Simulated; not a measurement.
# P2Ag2K3Sr, HSE06: a self-consistent calculation at fixed positions

Program: an electronic-structure code (development build), plane waves with its own PAW datasets. The cell is a crystal's, with a point defect. It was generated, and needn't be a real material.

## Input

Lengths are in Å, energies in eV and positions fractional. Keys for the starting density, mixing and convergence are left out.

```yaml
crystal:
  lattice:
    - [5.02081, 3.916472, -0.024145]
    - [5.003148, -3.893946, -0.022709]
    - [0.028476, 0.001114, -6.076749]
  atoms:
    - { symbol: P, position: [0.258696, 0.736764, 0.779824] }
    - { symbol: P, position: [0.790426, 0.251379, 0.227813] }
    - { symbol: Ag, position: [0.505619, 0.529331, 0.957911] }
    - { symbol: Ag, position: [0.544121, 0.488915, 0.534754] }
    - { symbol: K, position: [0.708703, 0.947853, 0.749509] }
    - { symbol: Sr, position: [0.296606, 0.062123, 0.277221] }
    - { symbol: K, position: [0.962131, 0.721592, 0.230936] }
    - { symbol: K, position: [0.006965, 0.323424, 0.780498] }
kpoints:
  mp_grid: { grid: [2, 2, 2], shift: [0, 0, 0] }
magnetization:
  spin_polarized: false
scf:
  occupations: { method: fermi_dirac }
hamiltonian:
  pseudopotentials: { kind: paw }
  xc: hse06
total_charge: 1
basis:
  ecutwfc: 420
```

## Result

The hybrid ran on the mesh above. Its free energy and density were then corrected to a 3×3×3 mesh, by adding the change that a PBE run showed between the two meshes.

- Free energy: -24871.5720 eV per cell, -3108.9465 eV per atom (its zero depends on the PAW datasets)
- Valence electrons: 84
- k-points at the start of the run: 8
- Spin: not polarised

Electrons near each atom are the smooth valence density's integral over a sphere (radii in Å: P 1.39, Ag 1.40, K 1.40, Sr 1.40). The spheres may overlap, only waves up to 11 Å⁻¹ are summed, and the values aren't ionic charges.

| Atom | Electrons |
|---|---|
| P 1 | 4.71 |
| P 2 | 4.26 |
| Ag 3 | 18.34 |
| Ag 4 | 18.06 |
| K 5 | 7.82 |
| Sr 6 | 7.88 |
| K 7 | 7.83 |
| K 8 | 7.85 |

Long-wave Fourier components of the smooth valence density, as its integral over the cell times exp(-iG·r), in electrons:

| h k l | d, Å | Re | Im |
|---|---|---|---|
| 1 0 0 | 6.174 | -22.0 | 6.49 |
| 0 1 0 | 6.147 | -24.6 | 2.01 |
| 0 0 1 | 6.077 | 2.15 | 7.88 |
| 1 1 0 | 5.012 | 24.6 | -7.14 |
| 1 0 1 | 4.344 | -3.17 | -10.7 |
| 0 1 1 | 4.333 | -0.71 | -4.92 |
| 1 0 -1 | 4.318 | 7.20 | 5.38 |
| 0 1 -1 | 4.310 | -1.98 | 12.9 |
| 1 -1 0 | 3.905 | 21.5 | -1.96 |
| 1 1 1 | 3.884 | 2.35 | 6.94 |
| 1 1 -1 | 3.849 | -1.48 | -6.52 |
| 1 -1 1 | 3.286 | -20.6 | 11.3 |
| 1 -1 -1 | 3.285 | 19.2 | 4.11 |
| 2 0 0 | 3.087 | 21.7 | -4.61 |

This state isn't known to be the ground state.
